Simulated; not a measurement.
# O2SeNd2, PBE: a self-consistent calculation at fixed positions

Program: an electronic-structure code (development build), plane waves with its own PAW datasets. The cell is a known structure type with other elements put in, at an estimated volume. It was generated, and needn't be a real material.

## Input

Lengths are in Å, energies in eV and positions fractional. Keys for the starting density, mixing and convergence are left out.

```yaml
crystal:
  lattice:
    - [4.04788003, 0.0, 0.0]
    - [-2.02393951, 3.50557043, 0.0]
    - [0.0, 0.0, 7.09918719]
  atoms:
    - { symbol: O, position: [0.3333, 0.6667, 0.62] }
    - { symbol: O, position: [0.6667, 0.3333, 0.38] }
    - { symbol: Se, position: [0.0, 0.0, 0.0] }
    - { symbol: Nd, position: [0.3333, 0.6667, 0.29] }
    - { symbol: Nd, position: [0.6667, 0.3333, 0.71] }
kpoints:
  mp_grid: { grid: [5, 5, 3], shift: [0.0, 0.0, 0.0] }
magnetization:
  spin_polarized: true
scf:
  occupations: { method: cold, width: 0.1009 }
hamiltonian:
  pseudopotentials: { kind: paw }
  xc: pbe
basis:
  ecutwfc: 420
```

## Result

- Free energy: -21275.6235 eV per cell, -4255.1247 eV per atom (its zero depends on the PAW datasets)
- Energy extrapolated to zero smearing: -21275.6235 eV per cell
- Valence electrons: 56
- k-points at the start of the run: 38 (the crystal's symmetry wasn't imposed)
- Spin: collinear
- Total spin moment of the cell: about 6.0 μB

Electrons near each atom are the smooth valence density's integral over a sphere (radii in Å: O 0.95, Se 1.40, Nd 1.40). The spheres may overlap, only waves up to 11 Å⁻¹ are summed, and the values aren't ionic charges. The spin moments are the program's own, from other spheres that don't overlap.

| Atom | Electrons | Spin moment, μB |
|---|---|---|
| O 1 | 5.65 | -0.05 |
| O 2 | 5.65 | -0.05 |
| Se 3 | 15.11 | -0.07 |
| Nd 4 | 11.51 | 2.90 |
| Nd 5 | 11.51 | 2.90 |

Long-wave Fourier components of the smooth valence density, as its integral over the cell times exp(-iG·r), in electrons:

| h k l | d, Å | Re | Im |
|---|---|---|---|
| 0 0 1 | 7.099 | 0.61 | 0.00 |
| 0 0 2 | 3.550 | -1.07 | 0.00 |
| 0 1 0 | 3.506 | -0.84 | 0.00 |
| 1 0 0 | 3.506 | -0.84 | 0.00 |
| 1 -1 0 | 3.506 | -0.85 | 0.00 |
| 0 1 1 | 3.143 | 22.6 | 0.00 |
| 0 1 -1 | 3.143 | 10.4 | 0.00 |
| 1 0 1 | 3.143 | 10.4 | 0.00 |
| 1 0 -1 | 3.143 | 22.6 | 0.00 |
| 1 -1 1 | 3.143 | 22.6 | 0.00 |
| 1 -1 -1 | 3.143 | 10.4 | 0.00 |
| 0 1 2 | 2.494 | 16.2 | 0.00 |
| 0 1 -2 | 2.494 | 11.1 | 0.00 |
| 1 0 2 | 2.494 | 11.1 | 0.00 |

This state isn't known to be the ground state. An open f shell has many self-consistent states, and a run often ends in a higher one.
